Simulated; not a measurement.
# K2Ge2Hf2Se6, r2SCAN: a self-consistent calculation at fixed positions

Program: an electronic-structure code (development build), plane waves with its own PAW datasets. The cell is a slab in vacuum. It was generated, and needn't be a real material.

## Input

Lengths are in Å, energies in eV and positions fractional. Keys for the starting density, mixing and convergence are left out.

```yaml
crystal:
  lattice:
    - [10.611239, 0.0, 0.0]
    - [-0.225242, 3.801032, 0.0]
    - [0.0, 0.0, 14.515844]
  atoms:
    - { symbol: K, position: [0.739649, 0.832126, 0.139159] }
    - { symbol: K, position: [0.241364, 0.412319, 0.16236] }
    - { symbol: Ge, position: [0.771157, 0.884625, 0.438541] }
    - { symbol: Ge, position: [0.281716, 0.913025, 0.37416] }
    - { symbol: Hf, position: [0.022467, 0.408289, 0.424311] }
    - { symbol: Hf, position: [0.515678, 0.332059, 0.40867] }
    - { symbol: Se, position: [0.766255, 0.336446, 0.363282] }
    - { symbol: Se, position: [0.239883, 0.36604, 0.476598] }
    - { symbol: Se, position: [0.96054, 0.416023, 0.033773] }
    - { symbol: Se, position: [0.452435, 0.808951, 0.297662] }
    - { symbol: Se, position: [0.076829, 0.837692, 0.277894] }
    - { symbol: Se, position: [0.543264, 0.38238, 0.038748] }
kpoints:
  mp_grid: { grid: [2, 5, 1], shift: [0.0, 0.0, 0.0] }
magnetization:
  spin_polarized: false
scf:
  occupations: { method: fermi_dirac, width: 0.0819 }
  lower_state_search: "off"
hamiltonian:
  pseudopotentials: { kind: paw }
  xc: r2scan
basis:
  ecutwfc: 500
```

## Result

- Free energy: -76023.5468 eV per cell, -6335.2956 eV per atom (its zero depends on the PAW datasets)
- Energy extrapolated to zero smearing: -76023.3771 eV per cell
- Valence electrons: 194
- k-points at the start of the run: 6
- Spin: not polarised

Electrons near each atom are the smooth valence density's integral over a sphere (radii in Å: K 1.40, Ge 1.40, Hf 1.40, Se 1.40). The spheres may overlap, only waves up to 11 Å⁻¹ are summed, and the values aren't ionic charges.

| Atom | Electrons |
|---|---|
| K 1 | 7.85 |
| K 2 | 7.85 |
| Ge 3 | 13.39 |
| Ge 4 | 13.34 |
| Hf 5 | 23.80 |
| Hf 6 | 23.89 |
| Se 7 | 15.58 |
| Se 8 | 15.27 |
| Se 9 | 14.66 |
| Se 10 | 15.40 |
| Se 11 | 15.03 |
| Se 12 | 14.70 |

Long-wave Fourier components of the smooth valence density, as its integral over the cell times exp(-iG·r), in electrons:

| h k l | d, Å | Re | Im |
|---|---|---|---|
| 0 0 1 | 14.516 | -58.4 | -106 |
| 1 0 0 | 10.593 | 0.48 | -4.57 |
| 1 0 1 | 8.557 | -6.26 | 17.3 |
| 1 0 -1 | 8.557 | 4.62 | 11.2 |
| 0 0 2 | 7.258 | 40.4 | 67.7 |
| 1 0 2 | 5.987 | 8.38 | 6.32 |
| 1 0 -2 | 5.987 | 2.41 | 15.2 |
| 2 0 0 | 5.296 | 22.7 | -7.62 |
| 2 0 1 | 4.976 | 10.4 | -8.97 |
| 2 0 -1 | 4.976 | 18.9 | 11.0 |
| 0 0 3 | 4.839 | 28.9 | -76.0 |
| 1 0 3 | 4.401 | 6.66 | 13.4 |
| 1 0 -3 | 4.401 | -29.0 | 8.26 |
| 2 0 2 | 4.278 | 7.33 | 10.3 |

This state isn't known to be the ground state.
